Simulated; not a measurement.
# Ti2O2Br2CaMnF3, RPBE: a self-consistent calculation at fixed positions

Program: an electronic-structure code (development build), plane waves with its own PAW datasets. The cell is a stack of two films. It was generated, and needn't be a real material.

## Input

Lengths are in Å, energies in eV and positions fractional. Keys for the starting density, mixing and convergence are left out.

```yaml
crystal:
  lattice:
    - [3.833958, 0.106259, 0.030437]
    - [0.102036, 3.631311, 0.042489]
    - [0.101663, 0.14779, 12.854977]
  atoms:
    - { symbol: Ti, position: [0.41937, 0.538381, 0.579302], spin: 1.0 }
    - { symbol: Ti, position: [0.951487, 0.025307, 0.426486], spin: 1.0 }
    - { symbol: O, position: [0.448095, 0.050943, 0.481084] }
    - { symbol: O, position: [0.961918, 0.597389, 0.551637] }
    - { symbol: Br, position: [0.44864, 0.031791, 0.074076] }
    - { symbol: Br, position: [0.924679, 0.585296, 0.29462] }
    - { symbol: Ca, position: [0.255692, 0.794212, 0.915898] }
    - { symbol: Mn, position: [0.713767, 0.27554, 0.761505], spin: -4.5 }
    - { symbol: F, position: [0.766941, 0.761917, 0.773322] }
    - { symbol: F, position: [0.792688, 0.230712, 0.918462] }
    - { symbol: F, position: [0.266883, 0.292037, 0.761426] }
kpoints:
  mp_grid: { grid: [5, 5, 2], shift: [0.0, 0.0, 0.5] }
magnetization:
  spin_polarized: true
scf:
  occupations: { method: fermi_dirac }
hamiltonian:
  pseudopotentials: { kind: paw }
  xc: rpbe
basis:
  ecutwfc: 420
```

## Result

- Free energy: -19888.5661 eV per cell, -1808.0515 eV per atom (its zero depends on the PAW datasets)
- Energy extrapolated to zero smearing: -19888.5114 eV per cell
- Valence electrons: 96
- k-points at the start of the run: 25
- Spin: collinear
- Total spin moment of the cell: about -1.6 μB

Electrons near each atom are the smooth valence density's integral over a sphere (radii in Å: Ti 1.40, O 0.95, Br 1.40, Ca 1.40, Mn 1.40, F 0.96). The spheres may overlap, only waves up to 11 Å⁻¹ are summed, and the values aren't ionic charges. The spin moments are the program's own, from other spheres that don't overlap.

| Atom | Electrons | Spin moment, μB |
|---|---|---|
| Ti 1 | 11.34 | 0.72 |
| Ti 2 | 11.08 | 0.80 |
| O 3 | 5.70 | -0.03 |
| O 4 | 5.75 | -0.03 |
| Br 5 | 6.24 | 0.00 |
| Br 6 | 6.19 | -0.01 |
| Ca 7 | 8.63 | 0.00 |
| Mn 8 | 15.85 | -3.12 |
| F 9 | 6.87 | -0.07 |
| F 10 | 6.75 | -0.05 |
| F 11 | 6.86 | -0.07 |

Long-wave Fourier components of the smooth valence density, as its integral over the cell times exp(-iG·r), in electrons:

| h k l | d, Å | Re | Im |
|---|---|---|---|
| 0 0 1 | 12.851 | -11.0 | 28.5 |
| 0 0 2 | 6.426 | 1.96 | 13.5 |
| 0 0 3 | 4.284 | -12.4 | -9.18 |
| 1 0 0 | 3.829 | -0.84 | 9.17 |
| 1 0 1 | 3.685 | -11.1 | -7.83 |
| 1 0 -1 | 3.655 | 3.31 | 9.21 |
| 0 1 0 | 3.626 | 0.85 | -7.67 |
| 0 1 1 | 3.511 | 14.9 | -12.5 |
| 0 1 -1 | 3.470 | -4.56 | 6.32 |
| 1 0 2 | 3.311 | -8.70 | -0.78 |
| 1 0 -2 | 3.268 | 6.23 | -26.5 |
| 0 0 4 | 3.213 | 15.3 | -5.77 |
| 0 1 2 | 3.189 | 13.5 | 22.8 |
| 0 1 -2 | 3.128 | 6.25 | -3.56 |

This state isn't known to be the ground state.
